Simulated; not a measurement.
# Sr2C2O6, a composed functional: a self-consistent calculation at fixed positions

Program: an electronic-structure code (development build), plane waves with its own PAW datasets. The cell is a known structure type with other elements put in, at an estimated volume, with no exact symmetry. It was generated, and needn't be a real material.

## Input

Lengths are in Å, energies in eV and positions fractional. Keys for the starting density, mixing and convergence are left out.

```yaml
crystal:
  lattice:
    - [5.96059071, 0.00300996, 0.0073731]
    - [0.00250797, 4.84500503, 0.05061376]
    - [-1.20512961, 0.03868523, 3.88001576]
  atoms:
    - { symbol: Sr, position: [0.708902, 0.228511, 0.376909] }
    - { symbol: Sr, position: [0.339657, 0.74819, 0.710117] }
    - { symbol: C, position: [0.171369, 0.240073, 0.064249] }
    - { symbol: C, position: [0.8241, 0.738451, 0.922825] }
    - { symbol: O, position: [0.107688, 0.271136, 0.670481] }
    - { symbol: O, position: [0.901992, 0.72904, 0.312074] }
    - { symbol: O, position: [0.340255, 0.476144, 0.16583] }
    - { symbol: O, position: [0.689316, 0.988125, 0.830012] }
    - { symbol: O, position: [0.683008, 0.504914, 0.801994] }
    - { symbol: O, position: [0.295937, 0.032203, 0.155569] }
kpoints:
  mp_grid: { grid: [3, 4, 5], shift: [0.5, 0.0, 0.0] }
magnetization:
  spin_polarized: false
scf:
  occupations: { method: fermi_dirac }
  lower_state_search: "off"
hamiltonian:
  pseudopotentials: { kind: paw }
  xc:
    exchange: { pbe: { weight: 1.0, kappa: 1.035, mu: 0.1637 } }
    correlation: lyp
basis:
  ecutwfc: 420
```

## Result

- Free energy: -10903.4602 eV per cell, -1090.3460 eV per atom (its zero depends on the PAW datasets)
- Energy extrapolated to zero smearing: -10903.4456 eV per cell
- Valence electrons: 64
- k-points at the start of the run: 31
- Spin: not polarised

Electrons near each atom are the smooth valence density's integral over a sphere (radii in Å: Sr 1.40, C 1.06, O 0.95). The spheres may overlap, only waves up to 11 Å⁻¹ are summed, and the values aren't ionic charges.

| Atom | Electrons |
|---|---|
| Sr 1 | 8.37 |
| Sr 2 | 8.32 |
| C 3 | 4.88 |
| C 4 | 4.44 |
| O 5 | 5.67 |
| O 6 | 5.65 |
| O 7 | 5.76 |
| O 8 | 5.85 |
| O 9 | 5.84 |
| O 10 | 6.04 |

Long-wave Fourier components of the smooth valence density, as the integral over the cell of the density times exp(-iG·r), in electrons:

| h k l | d, Å | Re | Im |
|---|---|---|---|
| 1 0 0 | 5.694 | -3.12 | 0.90 |
| 0 1 0 | 4.844 | -0.75 | -1.29 |
| 0 0 1 | 3.881 | 3.72 | 2.22 |
| 1 0 -1 | 3.766 | 0.43 | -1.25 |
| 1 1 0 | 3.703 | -1.46 | -0.88 |
| 1 -1 0 | 3.677 | 1.97 | 1.21 |
| 0 1 1 | 3.060 | -2.43 | 1.26 |
| 0 1 -1 | 2.999 | 4.22 | 2.59 |
| 1 -1 -1 | 2.996 | 16.7 | 1.21 |
| 1 1 -1 | 2.952 | -14.4 | -0.83 |
| 2 0 0 | 2.847 | -17.1 | 1.66 |
| 1 0 1 | 2.840 | -7.21 | -4.56 |
| 2 0 -1 | 2.709 | -16.7 | 2.32 |
| 1 1 1 | 2.470 | 4.08 | 0.35 |

This state isn't known to be the ground state.
